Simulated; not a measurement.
# Na2Br2Sb2, PBEsol: a self-consistent calculation at fixed positions

Program: an electronic-structure code (development build), plane waves with its own PAW datasets. The cell is a known structure type with other elements put in, then strained and with its atoms displaced. It was generated, and needn't be a real material.

## Input

Lengths are in Å, energies in eV and positions fractional. Keys for the starting density, mixing and convergence are left out.

```yaml
crystal:
  lattice:
    - [4.487721, -0.146152, 0.120201]
    - [-2.370432, 4.048766, -0.022135]
    - [0.281559, 0.102688, 10.512953]
  atoms:
    - { symbol: Na, position: [0.997135, 0.978714, 0.01388] }
    - { symbol: Na, position: [0.041609, 0.00174, 0.49913] }
    - { symbol: Br, position: [0.362641, 0.709496, 0.742889] }
    - { symbol: Br, position: [0.64377, 0.31517, 0.259336] }
    - { symbol: Sb, position: [0.320362, 0.672385, 0.247979] }
    - { symbol: Sb, position: [0.72052, 0.343177, 0.733824] }
kpoints:
  mp_grid: { grid: [5, 5, 2], shift: [0.0, 0.5, 0.5] }
magnetization:
  spin_polarized: false
scf:
  occupations: { method: fermi_dirac }
  lower_state_search: "off"
hamiltonian:
  pseudopotentials: { kind: paw }
  xc: pbesol
basis:
  ecutwfc: 420
```

## Result

- Free energy: -21239.0603 eV per cell, -3539.8434 eV per atom (its zero depends on the PAW datasets)
- Energy extrapolated to zero smearing: -21238.9968 eV per cell
- Valence electrons: 62
- k-points at the start of the run: 25
- Spin: not polarised

Electrons near each atom are the smooth valence density's integral over a sphere (radii in Å: Na 1.40, Br 1.40, Sb 1.40). The spheres may overlap, only waves up to 11 Å⁻¹ are summed, and the values aren't ionic charges.

| Atom | Electrons |
|---|---|
| Na 1 | 8.13 |
| Na 2 | 8.15 |
| Br 3 | 6.28 |
| Br 4 | 6.24 |
| Sb 5 | 13.17 |
| Sb 6 | 13.22 |

Long-wave Fourier components of the smooth valence density, as its integral over the cell times exp(-iG·r), in electrons:

| h k l | d, Å | Re | Im |
|---|---|---|---|
| 0 0 1 | 10.500 | -1.98 | -0.87 |
| 0 0 2 | 5.250 | -19.0 | -3.94 |
| 1 -1 0 | 4.012 | -4.48 | -1.76 |
| 0 1 0 | 3.969 | 0.63 | 1.64 |
| 1 -1 1 | 3.796 | 9.98 | -0.39 |
| 1 0 0 | 3.794 | 2.53 | -0.76 |
| 0 1 1 | 3.740 | 11.3 | 1.13 |
| 1 -1 -1 | 3.701 | -7.82 | 4.10 |
| 0 1 -1 | 3.686 | -10.1 | 3.07 |
| 1 0 1 | 3.635 | -13.0 | 2.47 |
| 1 0 -1 | 3.506 | 13.9 | -0.91 |
| 0 0 3 | 3.500 | 3.40 | -1.52 |
| 1 -1 2 | 3.248 | 28.2 | -3.02 |
| 0 1 2 | 3.200 | 24.2 | -0.01 |

This state isn't known to be the ground state.
